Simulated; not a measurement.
# C2H4Cl2F2, BLYP: a self-consistent calculation at fixed positions

Program: an electronic-structure code (development build), plane waves with its own PAW datasets. The cell is strained, with displaced atoms. It was generated, and needn't be a real material.

## Input

Lengths are in Å, energies in eV and positions fractional. Keys for the starting density, mixing and convergence are left out.

```yaml
crystal:
  lattice:
    - [6.502104, 0.058594, 0.15569]
    - [0.035911, 4.091194, -0.078963]
    - [-1.397268, -0.104377, 4.966151]
  atoms:
    - { symbol: C, position: [0.194552, 0.866606, 0.376373] }
    - { symbol: C, position: [0.806474, 0.374885, 0.659502] }
    - { symbol: H, position: [0.132203, 0.653327, 0.305232] }
    - { symbol: H, position: [0.854999, 0.10355, 0.701959] }
    - { symbol: H, position: [0.260424, 0.901338, 0.565821] }
    - { symbol: H, position: [0.742412, 0.397364, 0.408138] }
    - { symbol: Cl, position: [0.364653, 0.956883, 0.141714] }
    - { symbol: Cl, position: [0.648362, 0.498574, 0.806647] }
    - { symbol: F, position: [0.020461, 0.027158, 0.255016] }
    - { symbol: F, position: [0.98434, 0.544655, 0.722193] }
kpoints:
  mp_grid: { grid: [3, 5, 4], shift: [0.5, 0.0, 0.5] }
magnetization:
  spin_polarized: false
scf:
  occupations: { method: fermi_dirac }
  lower_state_search: "off"
hamiltonian:
  pseudopotentials: { kind: paw }
  xc: blyp
basis:
  ecutwfc: 420
```

## Result

- Free energy: -4354.9328 eV per cell, -435.4933 eV per atom (its zero depends on the PAW datasets)
- Energy extrapolated to zero smearing: -4354.9328 eV per cell
- Valence electrons: 40
- k-points at the start of the run: 30
- Spin: not polarised

Electrons near each atom are the smooth valence density's integral over a sphere (radii in Å: C 1.06, H 0.66, Cl 1.28, F 0.96). The spheres may overlap, only waves up to 11 Å⁻¹ are summed, and the values aren't ionic charges.

| Atom | Electrons |
|---|---|
| C 1 | 5.03 |
| C 2 | 5.23 |
| H 3 | 1.04 |
| H 4 | 0.81 |
| H 5 | 1.04 |
| H 6 | 0.72 |
| Cl 7 | 6.26 |
| Cl 8 | 6.81 |
| F 9 | 6.89 |
| F 10 | 6.90 |

Long-wave Fourier components of the smooth valence density, as its integral over the cell times exp(-iG·r), in electrons:

| h k l | d, Å | Re | Im |
|---|---|---|---|
| 1 0 0 | 6.301 | 9.02 | 0.16 |
| 0 0 1 | 4.995 | -1.93 | 1.03 |
| 1 0 -1 | 4.493 | 6.98 | -0.48 |
| 0 1 0 | 4.088 | 0.03 | 2.10 |
| 1 0 1 | 3.514 | -16.0 | -0.55 |
| 1 1 0 | 3.441 | 5.67 | -11.0 |
| 1 -1 0 | 3.418 | -5.68 | -11.0 |
| 0 1 -1 | 3.225 | -0.12 | 18.3 |
| 2 0 0 | 3.151 | 4.00 | -0.23 |
| 0 1 1 | 3.107 | 2.89 | -17.8 |
| 1 1 -1 | 3.085 | -1.57 | 6.71 |
| 2 0 -1 | 3.024 | 1.47 | 2.00 |
| 1 -1 -1 | 2.966 | 0.46 | 7.18 |
| 1 -1 1 | 2.695 | 4.20 | -5.59 |

This state isn't known to be the ground state.
